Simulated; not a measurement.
# Ca2Si4, PBEsol: a self-consistent calculation at fixed positions

Program: an electronic-structure code (development build), plane waves with its own PAW datasets. The cell is a known structure type with other elements put in, at an estimated volume. It was generated, and needn't be a real material.

## Input

Lengths are in Å, energies in eV and positions fractional. Keys for the starting density, mixing and convergence are left out.

```yaml
crystal:
  lattice:
    - [0.0, 4.251559, 0.0]
    - [4.251559, 0.0, 0.0]
    - [2.125779, 2.125779, -6.64372]
  atoms:
    - { symbol: Ca, position: [0.875, 0.125, 0.75] }
    - { symbol: Ca, position: [0.125, 0.875, 0.25] }
    - { symbol: Si, position: [0.54103, 0.29103, 0.41794] }
    - { symbol: Si, position: [0.29103, 0.54103, 0.91794] }
    - { symbol: Si, position: [0.45897, 0.70897, 0.58206] }
    - { symbol: Si, position: [0.70897, 0.45897, 0.08206] }
kpoints:
  mp_grid: { grid: [5, 5, 3], shift: [0.5, 0.5, 0.0] }
magnetization:
  spin_polarized: false
scf:
  occupations: { method: methfessel_paxton, width: 0.0198 }
  lower_state_search: "off"
hamiltonian:
  pseudopotentials: { kind: paw }
  xc: pbesol
basis:
  ecutwfc: 420
```

## Result

- Free energy: -6075.8671 eV per cell, -1012.6445 eV per atom (its zero depends on the PAW datasets)
- Energy extrapolated to zero smearing: -6075.8669 eV per cell
- Valence electrons: 36
- k-points at the start of the run: 24
- Spin: not polarised

Electrons near each atom are the smooth valence density's integral over a sphere (radii in Å: Ca 1.40, Si 1.40). The spheres may overlap, only waves up to 11 Å⁻¹ are summed, and the values aren't ionic charges.

| Atom | Electrons |
|---|---|
| Ca 1 | 8.52 |
| Ca 2 | 8.52 |
| Si 3 | 3.56 |
| Si 4 | 3.56 |
| Si 5 | 3.56 |
| Si 6 | 3.56 |

Long-wave Fourier components of the smooth valence density, as its integral over the cell times exp(-iG·r), in electrons:

| h k l | d, Å | Re | Im |
|---|---|---|---|
| 0 1 0 | 4.049 | 4.95 | 0.00 |
| 1 0 0 | 4.049 | 4.95 | 0.00 |
| 0 1 1 | 4.049 | 4.95 | 0.00 |
| 1 0 1 | 4.049 | -4.95 | 0.00 |
| 0 0 2 | 3.322 | -9.21 | 0.00 |
| 0 1 -1 | 3.067 | -8.05 | 0.00 |
| 1 0 -1 | 3.067 | 8.05 | 0.00 |
| 0 1 2 | 3.067 | -8.05 | 0.00 |
| 1 0 2 | 3.067 | -8.05 | 0.00 |
| 1 1 0 | 2.739 | 11.9 | 0.00 |
| 1 1 2 | 2.739 | -11.9 | 0.00 |
| 1 -1 1 | 2.739 | -11.9 | 0.00 |
| 1 -1 -1 | 2.739 | 11.9 | 0.00 |
| 0 1 -2 | 2.253 | -6.57 | 0.00 |

This state isn't known to be the ground state.
